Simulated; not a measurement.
# Sr8O8, PBEsol +U: a self-consistent calculation at fixed positions

Program: an electronic-structure code (development build), plane waves with its own PAW datasets. The cell is a crystal's, with a point defect. It was generated, and needn't be a real material.

## Input

Lengths are in Å, energies in eV and positions fractional. Keys for the starting density, mixing and convergence are left out.

```yaml
crystal:
  lattice:
    - [0.0, 5.20412495, 5.20412495]
    - [5.20412495, 0.0, 5.20412495]
    - [5.20412495, 5.20412495, 0.0]
  atoms:
    - { symbol: Sr, position: [0.0, 0.0, 0.0] }
    - { symbol: Sr, position: [0.010322745, 0.010322745, 0.489677255] }
    - { symbol: Sr, position: [0.010322745, 0.489677255, 0.010322745] }
    - { symbol: Sr, position: [0.010322745, 0.489677255, 0.489677255] }
    - { symbol: Sr, position: [0.489677255, 0.010322745, 0.010322745] }
    - { symbol: Sr, position: [0.489677255, 0.010322745, 0.489677255] }
    - { symbol: Sr, position: [0.489677255, 0.489677255, 0.010322745] }
    - { symbol: Sr, position: [0.5, 0.5, 0.5] }
    - { symbol: O, position: [0.25, 0.25, 0.25] }
    - { symbol: O, position: [0.25, 0.25, 0.75] }
    - { symbol: O, position: [0.25, 0.75, 0.25] }
    - { symbol: O, position: [0.25, 0.75, 0.75] }
    - { symbol: O, position: [0.75, 0.25, 0.25] }
    - { symbol: O, position: [0.75, 0.25, 0.75] }
    - { symbol: O, position: [0.75, 0.75, 0.25] }
    - { symbol: O, position: [0.75, 0.75, 0.75], spin: 1.0 }
kpoints:
  mp_grid: { grid: [3, 3, 3], shift: [0.0, 0.0, 0.0] }
magnetization:
  spin_polarized: true
scf:
  occupations: { method: fermi_dirac, width: 0.0555 }
hamiltonian:
  pseudopotentials: { kind: paw }
  xc: pbesol
  hubbard:
    projectors: all-electron-ortho-atomic
    sites: [{ species: O, l: p, u_eff: 8.64 }]
basis:
  ecutwfc: 420
total_charge: 1
```

## Result

- Free energy: -32440.1078 eV per cell, -2027.5067 eV per atom (its zero depends on the PAW datasets)
- Energy extrapolated to zero smearing: -32440.1078 eV per cell
- Valence electrons: 127
- k-points at the start of the run: 14 (the crystal's symmetry wasn't imposed)
- Spin: collinear
- Total spin moment of the cell: about 1.0 μB

Electrons near each atom are the smooth valence density's integral over a sphere (radii in Å: Sr 1.40, O 0.95). The spheres may overlap, only waves up to 11 Å⁻¹ are summed, and the values aren't ionic charges. The spin moments are the program's own, from other spheres that don't overlap.

| Atom | Electrons | Spin moment, μB |
|---|---|---|
| Sr 1 | 8.06 | 0.00 |
| Sr 2 | 8.06 | 0.00 |
| Sr 3 | 8.06 | 0.00 |
| Sr 4 | 8.06 | 0.00 |
| Sr 5 | 8.06 | 0.00 |
| Sr 6 | 8.06 | 0.00 |
| Sr 7 | 8.06 | 0.00 |
| Sr 8 | 8.06 | 0.00 |
| O 9 | 5.76 | 0.00 |
| O 10 | 5.70 | 0.00 |
| O 11 | 5.70 | 0.00 |
| O 12 | 5.70 | 0.00 |
| O 13 | 5.70 | 0.00 |
| O 14 | 5.70 | 0.00 |
| O 15 | 5.70 | 0.00 |
| O 16 | 5.44 | 0.91 |

Long-wave Fourier components of the smooth valence density, as its integral over the cell times exp(-iG·r), in electrons:

| h k l | d, Å | Re | Im |
|---|---|---|---|
| 0 1 0 | 6.009 | 0.00 | -3.33 |
| 1 0 0 | 6.009 | 0.00 | -3.33 |
| 1 1 1 | 6.009 | 0.00 | 3.33 |
| 0 0 1 | 6.009 | 0.00 | -3.26 |
| 0 1 1 | 5.204 | 0.37 | 0.00 |
| 1 0 1 | 5.204 | 0.37 | 0.00 |
| 1 1 0 | 5.204 | 0.37 | 0.00 |
| 1 1 2 | 3.680 | -0.06 | 0.00 |
| 1 2 1 | 3.680 | -0.22 | 0.00 |
| 1 -1 0 | 3.680 | -0.22 | 0.00 |
| 2 1 1 | 3.680 | -0.22 | 0.00 |
| 0 1 -1 | 3.680 | -0.06 | 0.00 |
| 1 0 -1 | 3.680 | -0.06 | 0.00 |
| 0 1 2 | 3.138 | 0.00 | -0.47 |

This state isn't known to be the ground state.
